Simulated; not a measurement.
# CuF, a composed functional: a self-consistent calculation at fixed positions

Program: an electronic-structure code (development build), plane waves with its own PAW datasets. The system is an isolated atom, molecule or cluster in a periodic box.

## Input

Lengths are in Å, energies in eV and positions fractional. Keys for the starting density, mixing and convergence are left out.

```yaml
crystal:
  lattice:
    - [11.894862, 0.0, 0.0]
    - [0.0, 10.326287, 0.0]
    - [0.0, 0.0, 9.754217]
  atoms:
    - { symbol: Cu, position: [0.465654, 0.225344, 0.448947] }
    - { symbol: F, position: [0.326735, 0.223081, 0.535727] }
kpoints:
  mp_grid: { grid: [1, 1, 1], shift: [0.0, 0.0, 0.0] }
magnetization:
  spin_polarized: false
scf:
  occupations: { method: fermi_dirac }
  lower_state_search: "off"
hamiltonian:
  pseudopotentials: { kind: paw }
  xc: { exchange: b88, correlation: lda }
basis:
  ecutwfc: 420
```

## Result

- Free energy: -7482.9760 eV per cell, -3741.4880 eV per atom (its zero depends on the PAW datasets)
- Energy extrapolated to zero smearing: -7482.9756 eV per cell
- Valence electrons: 26
- k-points at the start of the run: 1
- Spin: not polarised

Electrons near each atom are the smooth valence density's integral over a sphere (radii in Å: Cu 1.40, F 0.96). The spheres may overlap, only waves up to 11 Å⁻¹ are summed, and the values aren't ionic charges.

| Atom | Electrons |
|---|---|
| Cu 1 | 18.18 |
| F 2 | 6.62 |

Long-wave Fourier components of the smooth valence density, as its integral over the cell times exp(-iG·r), in electrons:

| h k l | d, Å | Re | Im |
|---|---|---|---|
| 1 0 0 | 11.895 | -21.2 | -10.4 |
| 0 1 0 | 10.326 | 4.01 | -25.0 |
| 0 0 1 | 9.754 | -24.2 | -4.04 |
| 1 1 0 | 7.798 | -13.3 | 18.8 |
| 1 -1 0 | 7.798 | 6.79 | -22.1 |
| 1 0 1 | 7.543 | 19.8 | 14.4 |
| 1 0 -1 | 7.543 | 19.5 | 5.08 |
| 0 1 1 | 7.091 | -7.65 | 22.7 |
| 0 1 -1 | 7.091 | 0.18 | 23.9 |
| 1 1 1 | 6.091 | 17.0 | -16.8 |
| 1 1 -1 | 6.091 | 7.82 | -18.0 |
| 1 -1 1 | 6.091 | -10.9 | 21.4 |
| 1 -1 -1 | 6.091 | -1.89 | 19.7 |
| 2 0 0 | 5.947 | 11.8 | 13.0 |

This state isn't known to be the ground state.
